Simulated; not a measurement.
# BaF6Cr, r2SCAN: a self-consistent calculation at fixed positions

Program: an electronic-structure code (development build), plane waves with its own PAW datasets. The cell is disordered. It was generated, and needn't be a real material.

## Input

Lengths are in Å, energies in eV and positions fractional. Keys for the starting density, mixing and convergence are left out.

```yaml
crystal:
  lattice:
    - [5.18683, -0.250796, 0.581283]
    - [-0.123908, 4.879613, -1.098828]
    - [0.64509, -0.110017, 4.689657]
  atoms:
    - { symbol: Ba, position: [0.202315, 0.809824, 0.48786] }
    - { symbol: F, position: [0.624205, 0.622067, 0.769064] }
    - { symbol: F, position: [0.45057, 0.044279, 0.97717] }
    - { symbol: F, position: [0.935711, 0.007049, 0.106955] }
    - { symbol: F, position: [0.942985, 0.27321, 0.441641] }
    - { symbol: F, position: [0.671172, 0.097515, 0.639854] }
    - { symbol: F, position: [0.21177, 0.458511, 0.898889] }
    - { symbol: Cr, position: [0.741855, 0.415571, 0.113173] }
kpoints:
  mp_grid: { grid: [4, 4, 4], shift: [0.0, 0.0, 0.5] }
magnetization:
  spin_polarized: false
scf:
  occupations: { method: fermi_dirac }
  lower_state_search: "off"
hamiltonian:
  pseudopotentials: { kind: paw }
  xc: r2scan
basis:
  ecutwfc: 500
```

## Result

- Free energy: -14198.9248 eV per cell, -1774.8656 eV per atom (its zero depends on the PAW datasets)
- Energy extrapolated to zero smearing: -14198.7836 eV per cell
- Valence electrons: 66
- k-points at the start of the run: 32
- Spin: not polarised

Electrons near each atom are the smooth valence density's integral over a sphere (radii in Å: Ba 1.40, F 0.96, Cr 1.40). The spheres may overlap, only waves up to 11 Å⁻¹ are summed, and the values aren't ionic charges.

| Atom | Electrons |
|---|---|
| Ba 1 | 7.26 |
| F 2 | 6.63 |
| F 3 | 6.60 |
| F 4 | 6.66 |
| F 5 | 6.63 |
| F 6 | 6.56 |
| F 7 | 6.63 |
| Cr 8 | 12.36 |

Long-wave Fourier components of the smooth valence density, as its integral over the cell times exp(-iG·r), in electrons:

| h k l | d, Å | Re | Im |
|---|---|---|---|
| 1 0 0 | 5.060 | 1.11 | 12.1 |
| 0 1 0 | 4.849 | -1.58 | -9.21 |
| 0 0 1 | 4.468 | 10.1 | 2.07 |
| 1 0 1 | 3.816 | -1.80 | -8.76 |
| 0 1 -1 | 3.738 | 0.23 | -2.14 |
| 1 -1 0 | 3.570 | -9.67 | 1.22 |
| 1 1 0 | 3.436 | 8.47 | -7.38 |
| 1 -1 1 | 3.389 | -1.51 | -4.53 |
| 1 0 -1 | 3.021 | -8.71 | 12.2 |
| 0 1 1 | 2.966 | -9.70 | -3.12 |
| 1 1 -1 | 2.730 | 2.97 | 8.91 |
| 1 1 1 | 2.718 | -10.6 | -7.83 |
| 2 0 0 | 2.530 | -6.05 | -3.94 |
| 2 0 1 | 2.459 | 8.35 | 1.38 |

This state isn't known to be the ground state.
